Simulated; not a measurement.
# Mg2Ba2Si2, PBE: a self-consistent calculation at fixed positions

Program: an electronic-structure code (development build), plane waves with its own PAW datasets. The cell matches entry 9008329 of the Crystallography Open Database, at 1.044 times its volume per atom.

## Input

Lengths are in Å, energies in eV and positions fractional. Keys for the starting density, mixing and convergence are left out.

```yaml
crystal:
  lattice:
    - [4.675856, 0.0, 0.0]
    - [0.0, 4.675856, 0.0]
    - [0.0, 0.0, 7.982426]
  atoms:
    - { symbol: Mg, position: [0.0, 0.0, 0.0] }
    - { symbol: Mg, position: [0.5, 0.5, 0.0] }
    - { symbol: Ba, position: [0.5, 0.0, 0.661] }
    - { symbol: Ba, position: [0.0, 0.5, 0.339] }
    - { symbol: Si, position: [0.5, 0.0, 0.206] }
    - { symbol: Si, position: [0.0, 0.5, 0.794] }
kpoints:
  mp_grid: { grid: [4, 4, 3], shift: [0.0, 0.0, 0.5] }
magnetization:
  spin_polarized: false
scf:
  occupations: { method: fermi_dirac }
  lower_state_search: "off"
hamiltonian:
  pseudopotentials: { kind: paw }
  xc: pbe
basis:
  ecutwfc: 420
```

## Result

- Free energy: -17020.7159 eV per cell, -2836.7860 eV per atom (its zero depends on the PAW datasets)
- Energy extrapolated to zero smearing: -17020.6997 eV per cell
- Valence electrons: 48
- k-points at the start of the run: 12
- Spin: not polarised

Electrons near each atom are the smooth valence density's integral over a sphere (radii in Å: Mg 1.40, Ba 1.40, Si 1.40). The spheres may overlap, only waves up to 11 Å⁻¹ are summed, and the values aren't ionic charges.

| Atom | Electrons |
|---|---|
| Mg 1 | 8.92 |
| Mg 2 | 8.92 |
| Ba 3 | 7.38 |
| Ba 4 | 7.38 |
| Si 5 | 3.12 |
| Si 6 | 3.12 |

Long-wave Fourier components of the smooth valence density, as its integral over the cell times exp(-iG·r), in electrons:

| h k l | d, Å | Re | Im |
|---|---|---|---|
| 0 0 1 | 7.982 | 11.8 | 0.00 |
| 0 1 1 | 4.035 | 0.00 | 4.78 |
| 0 1 -1 | 4.035 | 0.00 | -4.78 |
| 1 0 1 | 4.035 | 0.00 | -4.78 |
| 1 0 -1 | 4.035 | 0.00 | 4.78 |
| 0 0 2 | 3.991 | 7.56 | 0.00 |
| 1 1 0 | 3.306 | 3.88 | 0.00 |
| 1 -1 0 | 3.306 | 3.88 | 0.00 |
| 1 1 1 | 3.055 | 17.5 | 0.00 |
| 1 1 -1 | 3.055 | 17.5 | 0.00 |
| 1 -1 1 | 3.055 | 17.5 | 0.00 |
| 1 -1 -1 | 3.055 | 17.5 | 0.00 |
| 0 1 2 | 3.036 | 0.00 | -7.44 |
| 0 1 -2 | 3.036 | 0.00 | 7.44 |

This state isn't known to be the ground state.
